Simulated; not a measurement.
# V2Cl2O2, a composed functional: a self-consistent calculation at fixed positions

Program: an electronic-structure code (development build), plane waves with its own PAW datasets. The cell is strained, with displaced atoms. It was generated, and needn't be a real material.

## Input

Lengths are in Å, energies in eV and positions fractional. Keys for the starting density, mixing and convergence are left out.

```yaml
crystal:
  lattice:
    - [3.777729, -0.028735, -0.033501]
    - [-0.025086, 3.331712, -0.003932]
    - [-0.070103, -0.009425, 8.255624]
  atoms:
    - { symbol: V, position: [0.995066, 0.55047, 0.100928] }
    - { symbol: V, position: [0.489287, 0.049701, 0.886032] }
    - { symbol: Cl, position: [0.051265, 0.990125, 0.300981] }
    - { symbol: Cl, position: [0.563674, 0.552252, 0.639192] }
    - { symbol: O, position: [0.951497, 0.032193, 0.941744] }
    - { symbol: O, position: [0.492341, 0.657288, 0.046035] }
kpoints:
  mp_grid: { grid: [5, 5, 2], shift: [0.5, 0.0, 0.5] }
magnetization:
  spin_polarized: false
scf:
  occupations: { method: fermi_dirac }
  lower_state_search: "off"
hamiltonian:
  pseudopotentials: { kind: paw }
  xc: { exchange: r2scan, correlation: pbe }
basis:
  ecutwfc: 500
```

## Result

- Free energy: -9142.8476 eV per cell, -1523.8079 eV per atom (its zero depends on the PAW datasets)
- Energy extrapolated to zero smearing: -9142.7234 eV per cell
- Valence electrons: 52
- k-points at the start of the run: 25
- Spin: not polarised

Electrons near each atom are the smooth valence density's integral over a sphere (radii in Å: V 1.40, Cl 1.28, O 0.95). The spheres may overlap, only waves up to 11 Å⁻¹ are summed, and the values aren't ionic charges.

| Atom | Electrons |
|---|---|
| V 1 | 12.55 |
| V 2 | 12.67 |
| Cl 3 | 6.31 |
| Cl 4 | 6.18 |
| O 5 | 5.82 |
| O 6 | 5.81 |

Long-wave Fourier components of the smooth valence density, as its integral over the cell times exp(-iG·r), in electrons:

| h k l | d, Å | Re | Im |
|---|---|---|---|
| 0 0 1 | 8.255 | 23.4 | 0.05 |
| 0 0 2 | 4.127 | 7.70 | -1.05 |
| 1 0 0 | 3.777 | -0.05 | 1.29 |
| 1 0 -1 | 3.457 | 3.98 | 15.2 |
| 1 0 1 | 3.412 | -1.15 | -14.4 |
| 0 1 0 | 3.331 | 2.26 | 4.69 |
| 0 1 -1 | 3.092 | -1.50 | -3.88 |
| 0 1 1 | 3.087 | 6.43 | 8.23 |
| 1 0 -2 | 2.811 | -2.70 | 6.93 |
| 1 0 2 | 2.763 | 0.29 | -4.32 |
| 0 0 3 | 2.752 | 3.20 | 3.05 |
| 0 1 -2 | 2.595 | -9.33 | -19.4 |
| 0 1 2 | 2.589 | 5.84 | 23.8 |
| 1 -1 0 | 2.517 | -3.07 | -0.91 |

This state isn't known to be the ground state.
